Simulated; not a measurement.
# F2S2Ho2, PBE: a self-consistent calculation at fixed positions

Program: an electronic-structure code (development build), plane waves with its own PAW datasets. The cell is strained, with displaced atoms. It was generated, and needn't be a real material.

## Input

Lengths are in Å, energies in eV and positions fractional. Keys for the starting density, mixing and convergence are left out.

```yaml
crystal:
  lattice:
    - [3.697736, -0.026542, -0.14612]
    - [-0.026542, 3.777906, -0.067615]
    - [-0.264667, -0.122471, 6.652766]
  atoms:
    - { symbol: F, position: [0.761247, 0.254208, 0.995608] }
    - { symbol: F, position: [0.293519, 0.740057, 0.021482] }
    - { symbol: S, position: [0.197755, 0.24016, 0.652983] }
    - { symbol: S, position: [0.802463, 0.789151, 0.379142] }
    - { symbol: Ho, position: [0.237822, 0.298615, 0.212844] }
    - { symbol: Ho, position: [0.745656, 0.70822, 0.770512] }
kpoints:
  mp_grid: { grid: [5, 5, 3], shift: [0.0, 0.5, 0.0] }
magnetization:
  spin_polarized: false
scf:
  occupations: { method: fermi_dirac }
  lower_state_search: "off"
hamiltonian:
  pseudopotentials: { kind: paw }
  xc: pbe
basis:
  ecutwfc: 420
```

## Result

- Free energy: -26064.5825 eV per cell, -4344.0971 eV per atom (its zero depends on the PAW datasets)
- Energy extrapolated to zero smearing: -26063.9144 eV per cell
- Valence electrons: 68
- k-points at the start of the run: 38
- Spin: not polarised

Electrons near each atom are the smooth valence density's integral over a sphere (radii in Å: F 0.96, S 1.32, Ho 1.40). The spheres may overlap, only waves up to 11 Å⁻¹ are summed, and the values aren't ionic charges.

| Atom | Electrons |
|---|---|
| F 1 | 6.77 |
| F 2 | 6.76 |
| S 3 | 5.43 |
| S 4 | 5.40 |
| Ho 5 | 19.01 |
| Ho 6 | 19.01 |

Long-wave Fourier components of the smooth valence density, as its integral over the cell times exp(-iG·r), in electrons:

| h k l | d, Å | Re | Im |
|---|---|---|---|
| 0 0 1 | 6.634 | 13.3 | 0.32 |
| 0 1 0 | 3.776 | -8.15 | 0.09 |
| 1 0 0 | 3.689 | 1.86 | 0.26 |
| 1 0 -1 | 3.339 | 22.6 | -0.59 |
| 0 1 -1 | 3.335 | 19.1 | -2.05 |
| 0 0 2 | 3.317 | -16.7 | -3.84 |
| 0 1 1 | 3.230 | -24.0 | -1.66 |
| 1 0 1 | 3.120 | -26.2 | -2.69 |
| 1 -1 0 | 2.660 | 17.7 | 4.03 |
| 1 1 0 | 2.617 | -17.3 | -1.93 |
| 1 0 -2 | 2.570 | 11.8 | 0.25 |
| 0 1 -2 | 2.539 | 15.8 | -1.65 |
| 1 1 -1 | 2.506 | 0.54 | -0.77 |
| 1 -1 -1 | 2.496 | -14.4 | 0.94 |

This state isn't known to be the ground state.
